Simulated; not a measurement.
# BiN2, a composed functional: a self-consistent calculation at fixed positions

Program: an electronic-structure code (development build), plane waves with its own PAW datasets. The cell is a known structure type with other elements put in, then strained and with its atoms displaced. It was generated, and needn't be a real material.

## Input

Lengths are in Å, energies in eV and positions fractional. Keys for the starting density, mixing and convergence are left out.

```yaml
crystal:
  lattice:
    - [0.042451, 2.84225, 2.892298]
    - [3.013912, 0.022675, 2.912074]
    - [3.028887, 2.877001, 0.0077]
  atoms:
    - { symbol: Bi, position: [0.014738, 0.994687, 0.989641] }
    - { symbol: "N", position: [0.246677, 0.240097, 0.246456] }
    - { symbol: "N", position: [0.757708, 0.726236, 0.757798] }
kpoints:
  mp_grid: { grid: [5, 5, 5], shift: [0.0, 0.0, 0.5] }
magnetization:
  spin_polarized: false
scf:
  occupations: { method: fermi_dirac }
  lower_state_search: "off"
hamiltonian:
  pseudopotentials: { kind: paw }
  xc: { exchange: b88, correlation: pbe }
basis:
  ecutwfc: 420
```

## Result

- Free energy: -13205.1737 eV per cell, -4401.7246 eV per atom (its zero depends on the PAW datasets)
- Energy extrapolated to zero smearing: -13205.1135 eV per cell
- Valence electrons: 25
- k-points at the start of the run: 63
- Spin: not polarised

Electrons near each atom are the smooth valence density's integral over a sphere (radii in Å: Bi 1.40, N 1.02). The spheres may overlap, only waves up to 11 Å⁻¹ are summed, and the values aren't ionic charges.

| Atom | Electrons |
|---|---|
| Bi 1 | 12.57 |
| N 2 | 4.45 |
| N 3 | 4.45 |

Long-wave Fourier components of the smooth valence density, as its integral over the cell times exp(-iG·r), in electrons:

| h k l | d, Å | Re | Im |
|---|---|---|---|
| 1 1 1 | 3.391 | 8.60 | 0.04 |
| 0 0 1 | 3.381 | 9.02 | 0.56 |
| 0 1 0 | 3.357 | 8.40 | 0.27 |
| 1 0 0 | 3.327 | 8.86 | -0.80 |
| 0 1 1 | 3.000 | 1.12 | 0.15 |
| 1 1 0 | 2.898 | 1.05 | -1.04 |
| 1 0 1 | 2.848 | 0.99 | -0.03 |
| 1 2 1 | 2.094 | 8.99 | 0.96 |
| 1 1 2 | 2.086 | 9.00 | 0.62 |
| 1 0 -1 | 2.075 | 8.86 | -0.75 |
| 1 -1 0 | 2.045 | 8.64 | -1.07 |
| 0 1 -1 | 2.036 | 8.64 | 0.34 |
| 2 1 1 | 2.027 | 8.57 | -0.14 |
| 1 2 2 | 1.808 | 3.65 | 0.40 |

This state isn't known to be the ground state.
